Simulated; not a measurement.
# Lu4Co4Si4, r2SCAN: a self-consistent calculation at fixed positions

Program: an electronic-structure code (development build), plane waves with its own PAW datasets. The cell is a known structure type with other elements put in, at an estimated volume. It was generated, and needn't be a real material.

## Input

Lengths are in Å, energies in eV and positions fractional. Keys for the starting density, mixing and convergence are left out.

```yaml
crystal:
  lattice:
    - [6.456051, 0.0, 0.0]
    - [0.0, 4.065247, 0.0]
    - [0.0, 0.0, 7.556658]
  atoms:
    - { symbol: Lu, position: [0.9807, 0.25, 0.1701] }
    - { symbol: Lu, position: [0.5193, 0.75, 0.6701] }
    - { symbol: Lu, position: [0.4807, 0.25, 0.3299] }
    - { symbol: Lu, position: [0.0193, 0.75, 0.8299] }
    - { symbol: Co, position: [0.1834, 0.25, 0.5706] }
    - { symbol: Co, position: [0.3166, 0.75, 0.0706] }
    - { symbol: Co, position: [0.6834, 0.25, 0.9294] }
    - { symbol: Co, position: [0.8166, 0.75, 0.4294] }
    - { symbol: Si, position: [0.7709, 0.25, 0.6167] }
    - { symbol: Si, position: [0.7291, 0.75, 0.1167] }
    - { symbol: Si, position: [0.2709, 0.25, 0.8833] }
    - { symbol: Si, position: [0.2291, 0.75, 0.3833] }
kpoints:
  mp_grid: { grid: [3, 5, 3], shift: [0.5, 0.0, 0.0] }
magnetization:
  spin_polarized: false
scf:
  occupations: { method: fermi_dirac }
  lower_state_search: "off"
hamiltonian:
  pseudopotentials: { kind: paw }
  xc: r2scan
basis:
  ecutwfc: 500
```

## Result

- Free energy: -82061.9892 eV per cell, -6838.4991 eV per atom (its zero depends on the PAW datasets)
- Energy extrapolated to zero smearing: -82061.8432 eV per cell
- Valence electrons: 184
- k-points at the start of the run: 12
- Spin: not polarised

Electrons near each atom are the smooth valence density's integral over a sphere (radii in Å: Lu 1.40, Co 1.39, Si 1.40). The spheres may overlap, only waves up to 11 Å⁻¹ are summed, and the values aren't ionic charges.

| Atom | Electrons |
|---|---|
| Lu 1 | 23.10 |
| Lu 2 | 23.10 |
| Lu 3 | 23.10 |
| Lu 4 | 23.10 |
| Co 5 | 16.77 |
| Co 6 | 16.77 |
| Co 7 | 16.77 |
| Co 8 | 16.77 |
| Si 9 | 3.61 |
| Si 10 | 3.61 |
| Si 11 | 3.61 |
| Si 12 | 3.61 |

Long-wave Fourier components of the smooth valence density, as its integral over the cell times exp(-iG·r), in electrons:

| h k l | d, Å | Re | Im |
|---|---|---|---|
| 1 0 1 | 4.909 | 17.6 | 0.00 |
| 1 0 -1 | 4.909 | 17.6 | 0.00 |
| 0 0 2 | 3.778 | -5.38 | 0.00 |
| 0 1 1 | 3.580 | -38.1 | 0.00 |
| 0 1 -1 | 3.580 | 38.1 | 0.00 |
| 1 0 2 | 3.261 | -24.5 | 0.00 |
| 1 0 -2 | 3.261 | 24.5 | 0.00 |
| 2 0 0 | 3.228 | 29.1 | 0.00 |
| 1 1 1 | 3.131 | 43.3 | 0.00 |
| 1 1 -1 | 3.131 | 43.3 | 0.00 |
| 1 -1 1 | 3.131 | -43.3 | 0.00 |
| 1 -1 -1 | 3.131 | -43.3 | 0.00 |
| 2 0 1 | 2.969 | 29.7 | 0.00 |
| 2 0 -1 | 2.969 | -29.7 | 0.00 |

This state isn't known to be the ground state.
